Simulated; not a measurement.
# Ba2F12Cr2, PBE: a self-consistent calculation at fixed positions

Program: an electronic-structure code (development build), plane waves with its own PAW datasets. The cell is strained, with displaced atoms. It was generated, and needn't be a real material.

## Input

Lengths are in Å, energies in eV and positions fractional. Keys for the starting density, mixing and convergence are left out.

```yaml
crystal:
  lattice:
    - [3.763775, 2.122817, 2.523688]
    - [-3.596566, -1.991508, 4.673089]
    - [3.644441, -6.126989, -0.030918]
  atoms:
    - { symbol: Ba, position: [0.515975, 0.4967, 0.013202] }
    - { symbol: Ba, position: [0.513415, 0.009745, 0.505323] }
    - { symbol: F, position: [0.265544, 0.077681, 0.157096] }
    - { symbol: F, position: [0.293387, 0.590868, 0.678691] }
    - { symbol: F, position: [0.274496, 0.592562, 0.313537] }
    - { symbol: F, position: [0.283365, 0.088937, 0.802021] }
    - { symbol: F, position: [0.896531, 0.266028, 0.982833] }
    - { symbol: F, position: [0.926721, 0.783555, 0.473749] }
    - { symbol: F, position: [0.725787, 0.419765, 0.326368] }
    - { symbol: F, position: [0.737926, 0.92602, 0.839272] }
    - { symbol: F, position: [0.118513, 0.74357, 0.018139] }
    - { symbol: F, position: [0.103364, 0.221389, 0.505836] }
    - { symbol: F, position: [0.739354, 0.922777, 0.177911] }
    - { symbol: F, position: [0.782389, 0.43185, 0.674377] }
    - { symbol: Cr, position: [0.972597, 0.975955, 0.99244] }
    - { symbol: Cr, position: [0.001361, 0.510683, 0.498265] }
kpoints:
  mp_grid: { grid: [4, 3, 3], shift: [0.5, 0.5, 0.0] }
magnetization:
  spin_polarized: false
scf:
  occupations: { method: fermi_dirac }
  lower_state_search: "off"
hamiltonian:
  pseudopotentials: { kind: paw }
  xc: pbe
basis:
  ecutwfc: 420
```

## Result

- Free energy: -28366.9648 eV per cell, -1772.9353 eV per atom (its zero depends on the PAW datasets)
- Energy extrapolated to zero smearing: -28366.6141 eV per cell
- Valence electrons: 132
- k-points at the start of the run: 18
- Spin: not polarised

Electrons near each atom are the smooth valence density's integral over a sphere (radii in Å: Ba 1.40, F 0.96, Cr 1.40). The spheres may overlap, only waves up to 11 Å⁻¹ are summed, and the values aren't ionic charges.

| Atom | Electrons |
|---|---|
| Ba 1 | 7.34 |
| Ba 2 | 7.34 |
| F 3 | 6.70 |
| F 4 | 6.69 |
| F 5 | 6.72 |
| F 6 | 6.69 |
| F 7 | 6.70 |
| F 8 | 6.71 |
| F 9 | 6.72 |
| F 10 | 6.84 |
| F 11 | 6.73 |
| F 12 | 6.68 |
| F 13 | 6.75 |
| F 14 | 6.78 |
| Cr 15 | 15.97 |
| Cr 16 | 15.17 |

Long-wave Fourier components of the smooth valence density, as its integral over the cell times exp(-iG·r), in electrons:

| h k l | d, Å | Re | Im |
|---|---|---|---|
| 0 0 1 | 7.126 | 0.61 | -0.59 |
| 0 1 0 | 6.107 | 1.84 | 2.61 |
| 1 0 0 | 4.911 | 25.7 | 1.48 |
| 0 1 -1 | 4.685 | 23.7 | -0.06 |
| 0 1 1 | 4.591 | 30.2 | 2.27 |
| 1 -1 0 | 4.244 | -1.04 | -0.89 |
| 1 0 1 | 4.069 | -0.85 | 3.09 |
| 1 0 -1 | 4.019 | -1.85 | 2.12 |
| 1 -1 1 | 3.689 | 20.0 | 0.27 |
| 1 -1 -1 | 3.606 | 23.2 | 2.65 |
| 0 0 2 | 3.563 | 24.1 | 0.00 |
| 1 1 0 | 3.513 | 2.10 | 2.78 |
| 1 1 -1 | 3.154 | 21.5 | 5.01 |
| 1 1 1 | 3.148 | 28.3 | 0.20 |

This state isn't known to be the ground state.
